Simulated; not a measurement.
# Ti2In4, a composed functional: a self-consistent calculation at fixed positions

Program: an electronic-structure code (development build), plane waves with its own PAW datasets. The cell is a known structure type with other elements put in, at an estimated volume. It was generated, and needn't be a real material.

## Input

Lengths are in Å, energies in eV and positions fractional. Keys for the starting density, mixing and convergence are left out.

```yaml
crystal:
  lattice:
    - [-4.606852, 2.669804, 0.0]
    - [0.0, 2.669804, 4.767387]
    - [4.606852, 2.669804, 0.0]
  atoms:
    - { symbol: Ti, position: [0.0, 0.0, 0.0] }
    - { symbol: Ti, position: [0.75, 0.5, 0.25] }
    - { symbol: In, position: [0.667, 0.0, 0.333] }
    - { symbol: In, position: [0.333, 0.0, 0.667] }
    - { symbol: In, position: [0.083, 0.5, 0.917] }
    - { symbol: In, position: [0.417, 0.5, 0.583] }
kpoints:
  mp_grid: { grid: [4, 4, 4], shift: [0.5, 0.5, 0.5] }
magnetization:
  spin_polarized: false
scf:
  occupations: { method: fermi_dirac, width: 0.0252 }
  lower_state_search: "off"
hamiltonian:
  pseudopotentials: { kind: paw }
  xc: { exchange: { slater: 0.37, rpbe: 0.63 }, correlation: vwn5 }
basis:
  ecutwfc: 420
```

## Result

- Free energy: -27343.1256 eV per cell, -4557.1876 eV per atom (its zero depends on the PAW datasets)
- Energy extrapolated to zero smearing: -27343.1186 eV per cell
- Valence electrons: 76
- k-points at the start of the run: 15
- Spin: not polarised

Electrons near each atom are the smooth valence density's integral over a sphere (radii in Å: Ti 1.40, In 1.40). The spheres may overlap, only waves up to 11 Å⁻¹ are summed, and the values aren't ionic charges.

| Atom | Electrons |
|---|---|
| Ti 1 | 10.81 |
| Ti 2 | 10.81 |
| In 3 | 11.71 |
| In 4 | 11.71 |
| In 5 | 11.71 |
| In 6 | 11.71 |

Long-wave Fourier components of the smooth valence density, as its integral over the cell times exp(-iG·r), in electrons:

| h k l | d, Å | Re | Im |
|---|---|---|---|
| 0 0 1 | 4.157 | -0.47 | 0.47 |
| 0 1 1 | 4.157 | -0.47 | -0.47 |
| 1 0 0 | 4.157 | -0.47 | -0.47 |
| 1 1 0 | 4.157 | -0.47 | 0.47 |
| 1 1 -1 | 3.313 | -0.89 | 0.00 |
| 1 -1 -1 | 3.313 | -0.89 | 0.00 |
| 0 1 -1 | 2.619 | -0.20 | 0.20 |
| 0 2 1 | 2.619 | -0.20 | 0.20 |
| 1 2 0 | 2.619 | -0.20 | -0.20 |
| 1 -1 0 | 2.619 | -0.20 | 0.20 |
| 1 0 -2 | 2.564 | 19.3 | -19.3 |
| 1 -1 -2 | 2.564 | 19.3 | 19.3 |
| 2 0 -1 | 2.564 | 19.3 | -19.3 |
| 2 1 -1 | 2.564 | 19.3 | 19.3 |

This state isn't known to be the ground state.
